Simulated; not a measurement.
# Er2Cu3S2O2, a composed functional: a self-consistent calculation at fixed positions

Program: an electronic-structure code (development build), plane waves with its own PAW datasets. The cell is a known structure type with other elements put in, at an estimated volume. It was generated, and needn't be a real material.

## Input

Lengths are in Å, energies in eV and positions fractional. Keys for the starting density, mixing and convergence are left out.

```yaml
crystal:
  lattice:
    - [0.0, 3.842849, 0.0]
    - [3.842849, 0.0, 0.0]
    - [1.921424, 1.921424, -8.929477]
  atoms:
    - { symbol: Er, position: [0.5921, 0.5921, 0.8158] }
    - { symbol: Er, position: [0.4079, 0.4079, 0.1842] }
    - { symbol: Cu, position: [0.0, 0.0, 0.0] }
    - { symbol: S, position: [0.171, 0.171, 0.658] }
    - { symbol: S, position: [0.829, 0.829, 0.342] }
    - { symbol: Cu, position: [0.25, 0.75, 0.5] }
    - { symbol: Cu, position: [0.75, 0.25, 0.5] }
    - { symbol: O, position: [0.0, 0.5, 0.0] }
    - { symbol: O, position: [0.5, 0.0, 0.0] }
kpoints:
  mp_grid: { grid: [5, 5, 2], shift: [0.5, 0.5, 0.0] }
magnetization:
  spin_polarized: false
scf:
  occupations: { method: fermi_dirac }
  lower_state_search: standard
hamiltonian:
  pseudopotentials: { kind: paw }
  xc: { exchange: r2scan, correlation: pbe }
basis:
  ecutwfc: 500
```

## Result

- Free energy: -47039.0679 eV per cell, -5226.5631 eV per atom (its zero depends on the PAW datasets)
- Energy extrapolated to zero smearing: -47038.6774 eV per cell
- Valence electrons: 125
- k-points at the start of the run: 18
- Spin: not polarised

Electrons near each atom are the smooth valence density's integral over a sphere (radii in Å: Er 1.40, Cu 1.40, S 1.32, O 0.95). The spheres may overlap, only waves up to 11 Å⁻¹ are summed, and the values aren't ionic charges.

| Atom | Electrons |
|---|---|
| Er 1 | 19.91 |
| Er 2 | 19.91 |
| Cu 3 | 19.44 |
| S 4 | 5.54 |
| S 5 | 5.54 |
| Cu 6 | 18.75 |
| Cu 7 | 18.75 |
| O 8 | 5.75 |
| O 9 | 5.75 |

Long-wave Fourier components of the smooth valence density, as its integral over the cell times exp(-iG·r), in electrons:

| h k l | d, Å | Re | Im |
|---|---|---|---|
| 0 0 1 | 8.930 | 4.01 | 0.00 |
| 0 0 2 | 4.465 | 33.3 | 0.00 |
| 0 1 0 | 3.757 | -8.33 | 0.00 |
| 0 1 1 | 3.757 | -8.33 | 0.00 |
| 1 0 0 | 3.757 | -8.33 | 0.00 |
| 1 0 1 | 3.757 | -8.33 | 0.00 |
| 0 1 2 | 3.229 | 14.1 | 0.00 |
| 0 1 -1 | 3.229 | 14.1 | 0.00 |
| 1 0 2 | 3.229 | 14.1 | 0.00 |
| 1 0 -1 | 3.229 | 14.1 | 0.00 |
| 0 0 3 | 2.977 | -27.9 | 0.00 |
| 1 1 1 | 2.717 | 9.26 | 0.00 |
| 1 -1 0 | 2.717 | 9.26 | 0.00 |
| 0 1 3 | 2.616 | 41.8 | 0.00 |

This state isn't known to be the ground state.
